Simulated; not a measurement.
# TlF6I, a composed functional: a self-consistent calculation at fixed positions

Program: an electronic-structure code (development build), plane waves with its own PAW datasets. The cell is a known structure type with other elements put in, at an estimated volume. It was generated, and needn't be a real material.

## Input

Lengths are in Å, energies in eV and positions fractional. Keys for the starting density, mixing and convergence are left out.

```yaml
crystal:
  lattice:
    - [5.497046, 0.0, 0.0]
    - [-0.526872, 5.471738, 0.0]
    - [-0.526872, -0.580036, 5.440909]
  atoms:
    - { symbol: Tl, position: [0.5, 0.5, 0.5] }
    - { symbol: F, position: [0.6789, 0.8036, 0.0813] }
    - { symbol: F, position: [0.0813, 0.6789, 0.8036] }
    - { symbol: F, position: [0.8036, 0.0813, 0.6789] }
    - { symbol: F, position: [0.3211, 0.1964, 0.9187] }
    - { symbol: F, position: [0.9187, 0.3211, 0.1964] }
    - { symbol: F, position: [0.1964, 0.9187, 0.3211] }
    - { symbol: I, position: [0.0, 0.0, 0.0] }
kpoints:
  mp_grid: { grid: [4, 4, 4], shift: [0.5, 0.5, 0.5] }
magnetization:
  spin_polarized: false
scf:
  occupations: { method: fermi_dirac }
  lower_state_search: "off"
hamiltonian:
  pseudopotentials: { kind: paw }
  xc: { exchange: slater, correlation: pbe }
basis:
  ecutwfc: 420
```

## Result

- Free energy: -23047.2732 eV per cell, -2880.9092 eV per atom (its zero depends on the PAW datasets)
- Energy extrapolated to zero smearing: -23047.2732 eV per cell
- Valence electrons: 72
- k-points at the start of the run: 12
- Spin: not polarised

Electrons near each atom are the smooth valence density's integral over a sphere (radii in Å: Tl 1.40, F 0.96, I 1.40). The spheres may overlap, only waves up to 11 Å⁻¹ are summed, and the values aren't ionic charges.

| Atom | Electrons |
|---|---|
| Tl 1 | 11.01 |
| F 2 | 6.58 |
| F 3 | 6.58 |
| F 4 | 6.58 |
| F 5 | 6.58 |
| F 6 | 6.58 |
| F 7 | 6.58 |
| I 8 | 14.95 |

Long-wave Fourier components of the smooth valence density, as its integral over the cell times exp(-iG·r), in electrons:

| h k l | d, Å | Re | Im |
|---|---|---|---|
| 0 1 0 | 5.441 | 13.5 | 0.00 |
| 1 0 0 | 5.441 | 13.5 | 0.00 |
| 0 0 1 | 5.441 | 13.5 | 0.00 |
| 0 1 -1 | 4.069 | 17.3 | 0.00 |
| 1 0 -1 | 4.069 | 17.3 | 0.00 |
| 1 -1 0 | 4.069 | 17.3 | 0.00 |
| 0 1 1 | 3.658 | 17.2 | 0.00 |
| 1 0 1 | 3.658 | 17.2 | 0.00 |
| 1 1 0 | 3.658 | 17.2 | 0.00 |
| 1 1 -1 | 3.259 | 7.62 | 0.00 |
| 1 -1 1 | 3.259 | 7.62 | 0.00 |
| 1 -1 -1 | 3.259 | 7.62 | 0.00 |
| 1 1 1 | 2.853 | -26.3 | 0.00 |
| 0 2 0 | 2.720 | 6.15 | 0.00 |

This state isn't known to be the ground state.
